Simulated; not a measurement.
# SiFe2V, a composed functional: a self-consistent calculation at fixed positions

Program: an electronic-structure code (development build), plane waves with its own PAW datasets. The cell is strained, with displaced atoms. It was generated, and needn't be a real material.

## Input

Lengths are in Å, energies in eV and positions fractional. Keys for the starting density, mixing and convergence are left out.

```yaml
crystal:
  lattice:
    - [0.005075, 2.837204, 2.808959]
    - [2.895575, -0.036593, 2.850627]
    - [2.867693, 2.85099, -0.008711]
  atoms:
    - { symbol: Si, position: [0.506674, 0.506503, 0.491823], spin: 0.0 }
    - { symbol: Fe, position: [0.262644, 0.244208, 0.253045], spin: 4.0 }
    - { symbol: Fe, position: [0.760503, 0.752269, 0.746691], spin: 4.0 }
    - { symbol: V, position: [0.003695, 0.995567, 0.997268], spin: 2.0 }
kpoints:
  mp_grid: { grid: [6, 5, 6], shift: [0, 0, 0] }
magnetization:
  spin_polarized: true
scf:
  occupations: { method: fermi_dirac }
hamiltonian:
  pseudopotentials: { kind: paw }
  xc:
    exchange: pbe
    correlation: pbe
    exx: { coeff: 0.343, omega: 0.205 }
basis:
  ecutwfc: 420
```

## Result

- Free energy: -12505.0923 eV per cell, -3126.2731 eV per atom (its zero depends on the PAW datasets)
- Energy extrapolated to zero smearing: -12505.0823 eV per cell
- Valence electrons: 49
- k-points at the start of the run: 92
- Spin: collinear
- Total spin moment of the cell: about 3.0 μB

Electrons near each atom are the smooth valence density's integral over a sphere (radii in Å: Si 1.40, Fe 1.40, V 1.40). The spheres may overlap, only waves up to 11 Å⁻¹ are summed, and the values aren't ionic charges. The spin moments are the program's own, from other spheres that don't overlap.

| Atom | Electrons | Spin moment, μB |
|---|---|---|
| Si 1 | 3.89 | -0.02 |
| Fe 2 | 16.16 | 2.65 |
| Fe 3 | 16.16 | 2.62 |
| V 4 | 12.61 | -1.72 |

Long-wave Fourier components of the smooth valence density, as the integral over the cell of the density times exp(-iG·r), in electrons:

| h k l | d, Å | Re | Im |
|---|---|---|---|
| 0 1 0 | 3.341 | 8.15 | 0.33 |
| 0 0 1 | 3.299 | 7.01 | 0.08 |
| 1 1 1 | 3.285 | 7.52 | 0.24 |
| 1 0 0 | 3.277 | 7.32 | -0.13 |
| 0 1 1 | 2.879 | -13.4 | 0.11 |
| 1 0 1 | 2.862 | -13.3 | 1.58 |
| 1 1 0 | 2.834 | -13.3 | 1.33 |
| 1 -1 0 | 2.038 | 22.9 | -1.73 |
| 0 1 -1 | 2.032 | 22.9 | 0.23 |
| 1 2 1 | 2.031 | 22.8 | -0.57 |
| 1 1 2 | 2.022 | 22.6 | -0.79 |
| 1 0 -1 | 2.008 | 22.4 | -1.46 |
| 2 1 1 | 1.996 | 22.1 | -2.23 |
| 0 2 1 | 1.745 | 4.40 | 0.33 |

This state isn't known to be the ground state.
